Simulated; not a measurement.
# Cu2Te2, PBE with spin-orbit coupling: a self-consistent calculation at fixed positions

Program: an electronic-structure code (development build), plane waves with its own PAW datasets. The cell matches entry 1526237 of the Crystallography Open Database, at 1.009 times its volume per atom.

## Input

Lengths are in Å, energies in eV and positions fractional. Keys for the starting density, mixing and convergence are left out.

```yaml
crystal:
  lattice:
    - [3.164007, 0.0, 0.0]
    - [0.0, 4.103682, 0.0]
    - [0.0, 0.0, 6.975858]
  atoms:
    - { symbol: Cu, position: [0.25, 0.75, 0.4527], spin: 1, spin_axis: [0.0, 0.0, 1.0] }
    - { symbol: Cu, position: [0.75, 0.25, 0.5473], spin: 1, spin_axis: [0.0, 0.0, 1.0] }
    - { symbol: Te, position: [0.25, 0.25, 0.2213] }
    - { symbol: Te, position: [0.75, 0.75, 0.7787] }
kpoints:
  mp_grid: { grid: [6, 5, 3], shift: [0.5, 0.5, 0.0] }
magnetization:
  noncollinear: true
  spin_orbit: true
scf:
  occupations: { method: fermi_dirac }
hamiltonian:
  pseudopotentials: { kind: paw_fr }
  xc: pbe
basis:
  ecutwfc: 420
```

## Result

- Free energy: -27216.7418 eV per cell, -6804.1855 eV per atom (its zero depends on the PAW datasets)
- Energy extrapolated to zero smearing: -27216.7172 eV per cell
- Valence electrons: 70
- k-points at the start of the run: 18
- Spin: spinor wavefunctions, with every site's spin moment under 0.01 μB

Electrons near each atom are the smooth valence density's integral over a sphere (radii in Å: Cu 1.40, Te 1.40). The spheres may overlap, only waves up to 11 Å⁻¹ are summed, and the values aren't ionic charges.

| Atom | Electrons |
|---|---|
| Cu 1 | 18.60 |
| Cu 2 | 18.60 |
| Te 3 | 14.11 |
| Te 4 | 14.11 |

Long-wave Fourier components of the smooth valence density, as its integral over the cell times exp(-iG·r), in electrons:

| h k l | d, Å | Re | Im |
|---|---|---|---|
| 0 0 1 | 6.976 | -29.2 | 0.00 |
| 0 1 1 | 3.537 | -11.8 | 0.00 |
| 0 1 -1 | 3.537 | 11.8 | 0.00 |
| 0 0 2 | 3.488 | 5.88 | 0.00 |
| 1 0 1 | 2.881 | -26.2 | 0.00 |
| 1 0 -1 | 2.881 | 26.2 | 0.00 |
| 0 1 2 | 2.658 | -21.2 | 0.00 |
| 0 1 -2 | 2.658 | 21.2 | 0.00 |
| 1 1 0 | 2.506 | 10.8 | 0.00 |
| 1 -1 0 | 2.506 | -10.8 | 0.00 |
| 1 1 1 | 2.358 | -27.1 | 0.00 |
| 1 1 -1 | 2.358 | -27.1 | 0.00 |
| 1 -1 1 | 2.358 | 27.1 | 0.00 |
| 1 -1 -1 | 2.358 | 27.1 | 0.00 |

This state isn't known to be the ground state.
